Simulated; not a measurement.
# Os2LuGa2, a composed functional: a self-consistent calculation at fixed positions

Program: an electronic-structure code (development build), plane waves with its own PAW datasets. The cell is a known structure type with other elements put in, then strained and with its atoms displaced. It was generated, and needn't be a real material.

## Input

Lengths are in Å, energies in eV and positions fractional. Keys for the starting density, mixing and convergence are left out.

```yaml
crystal:
  lattice:
    - [0.023836, 4.435683, -0.018346]
    - [4.286803, 0.023836, 0.066943]
    - [2.077538, 2.251076, -4.956146]
  atoms:
    - { symbol: Os, position: [0.749397, 0.262942, 0.509457], spin: 2.0 }
    - { symbol: Os, position: [0.259308, 0.755828, 0.493538], spin: 2.0 }
    - { symbol: Lu, position: [0.982665, 0.009881, 0.998536], spin: 0.0 }
    - { symbol: Ga, position: [0.373614, 0.385801, 0.242465], spin: 0.0 }
    - { symbol: Ga, position: [0.632643, 0.638626, 0.730525], spin: 0.0 }
kpoints:
  mp_grid: { grid: [5, 5, 4], shift: [0, 0, 0] }
magnetization:
  spin_polarized: true
scf:
  occupations: { method: fermi_dirac }
hamiltonian:
  pseudopotentials: { kind: paw }
  xc:
    exchange: pbe
    correlation: pbe
    exx: { coeff: 0.44, omega: 0.172 }
basis:
  ecutwfc: 420
```

## Result

- Free energy: -45074.2849 eV per cell, -9014.8570 eV per atom (its zero depends on the PAW datasets)
- Energy extrapolated to zero smearing: -45074.2621 eV per cell
- Valence electrons: 83
- k-points at the start of the run: 51
- Spin: collinear
- Total spin moment of the cell: about 1.5 μB

Electrons near each atom are the smooth valence density's integral over a sphere (radii in Å: Os 1.40, Lu 1.40, Ga 1.40). The spheres may overlap, only waves up to 11 Å⁻¹ are summed, and the values aren't ionic charges. The spin moments are the program's own, from other spheres that don't overlap.

| Atom | Electrons | Spin moment, μB |
|---|---|---|
| Os 1 | 14.85 | 0.70 |
| Os 2 | 14.84 | 0.71 |
| Lu 3 | 22.57 | -0.07 |
| Ga 4 | 12.45 | -0.01 |
| Ga 5 | 12.66 | -0.01 |

Long-wave Fourier components of the smooth valence density, as its integral over the cell times exp(-iG·r), in electrons:

| h k l | d, Å | Re | Im |
|---|---|---|---|
| 0 0 1 | 4.979 | -5.60 | 0.37 |
| 1 0 1 | 4.065 | 4.57 | 1.40 |
| 1 0 0 | 4.039 | 4.55 | 2.46 |
| 0 1 0 | 3.982 | 4.59 | -0.07 |
| 0 1 1 | 3.892 | 6.96 | -1.26 |
| 1 1 1 | 3.099 | 17.2 | 2.59 |
| 1 -1 0 | 3.065 | 16.9 | 3.43 |
| 1 0 2 | 2.668 | 29.3 | 3.84 |
| 0 1 -1 | 2.665 | 27.8 | -3.12 |
| 1 1 0 | 2.651 | 30.8 | -0.57 |
| 1 0 -1 | 2.646 | 29.7 | 0.22 |
| 1 -1 1 | 2.644 | 30.9 | 3.14 |
| 1 1 2 | 2.612 | 30.2 | -0.63 |
| 0 1 2 | 2.585 | 26.2 | 0.62 |

This state isn't known to be the ground state.
